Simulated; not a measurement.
# Ru2Ge8Mg2, PBE: a self-consistent calculation at fixed positions

Program: an electronic-structure code (development build), plane waves with its own PAW datasets. The cell is a known structure type with other elements put in, then strained and with its atoms displaced. It was generated, and needn't be a real material.

## Input

Lengths are in Å, energies in eV and positions fractional. Keys for the starting density, mixing and convergence are left out.

```yaml
crystal:
  lattice:
    - [-0.15721, 6.248597, 0.140392]
    - [6.166923, -0.15721, 0.062923]
    - [2.952719, 2.929367, -4.953095]
  atoms:
    - { symbol: Ru, position: [0.266598, 0.253387, 0.490069] }
    - { symbol: Ru, position: [0.750042, 0.749664, 0.509787] }
    - { symbol: Ge, position: [0.714778, 0.517926, 0.261288] }
    - { symbol: Ge, position: [0.513953, 0.037013, 0.267929] }
    - { symbol: Ge, position: [0.024789, 0.20877, 0.271766] }
    - { symbol: Ge, position: [0.218454, 0.705598, 0.268894] }
    - { symbol: Ge, position: [0.790531, 0.286361, 0.735815] }
    - { symbol: Ge, position: [0.978645, 0.79132, 0.735382] }
    - { symbol: Ge, position: [0.500719, 0.007241, 0.699307] }
    - { symbol: Ge, position: [0.30523, 0.472803, 0.720615] }
    - { symbol: Mg, position: [0.99548, 0.985299, 0.008986] }
    - { symbol: Mg, position: [0.500692, 0.501346, 0.00378] }
kpoints:
  mp_grid: { grid: [4, 4, 4], shift: [0.5, 0.5, 0.0] }
magnetization:
  spin_polarized: false
scf:
  occupations: { method: fermi_dirac }
  lower_state_search: "off"
hamiltonian:
  pseudopotentials: { kind: paw }
  xc: pbe
basis:
  ecutwfc: 420
```

## Result

- Free energy: -49965.6825 eV per cell, -4163.8069 eV per atom (its zero depends on the PAW datasets)
- Energy extrapolated to zero smearing: -49965.6432 eV per cell
- Valence electrons: 164
- k-points at the start of the run: 32
- Spin: not polarised

Electrons near each atom are the smooth valence density's integral over a sphere (radii in Å: Ru 1.40, Ge 1.40, Mg 1.40). The spheres may overlap, only waves up to 11 Å⁻¹ are summed, and the values aren't ionic charges.

| Atom | Electrons |
|---|---|
| Ru 1 | 15.59 |
| Ru 2 | 15.44 |
| Ge 3 | 13.06 |
| Ge 4 | 13.09 |
| Ge 5 | 13.01 |
| Ge 6 | 12.95 |
| Ge 7 | 12.98 |
| Ge 8 | 13.04 |
| Ge 9 | 13.07 |
| Ge 10 | 13.01 |
| Mg 11 | 9.45 |
| Mg 12 | 9.61 |

Long-wave Fourier components of the smooth valence density, as its integral over the cell times exp(-iG·r), in electrons:

| h k l | d, Å | Re | Im |
|---|---|---|---|
| 1 0 0 | 5.420 | -2.98 | 1.50 |
| 0 1 0 | 5.312 | -0.32 | -3.29 |
| 0 1 1 | 5.208 | -2.33 | 2.19 |
| 1 0 1 | 5.201 | -0.41 | 1.44 |
| 0 0 1 | 5.050 | -22.7 | -1.30 |
| 1 -1 0 | 4.500 | 14.3 | -3.47 |
| 1 1 1 | 4.275 | 11.6 | -1.84 |
| 1 -1 -1 | 3.389 | -1.78 | -1.86 |
| 1 1 0 | 3.341 | -2.88 | 5.68 |
| 1 -1 1 | 3.331 | -2.25 | 0.41 |
| 1 1 2 | 3.189 | -3.66 | 1.89 |
| 2 0 1 | 3.119 | 5.88 | -1.01 |
| 0 2 1 | 3.080 | 3.57 | 0.59 |
| 1 0 -1 | 3.022 | 6.83 | 1.74 |

This state isn't known to be the ground state.
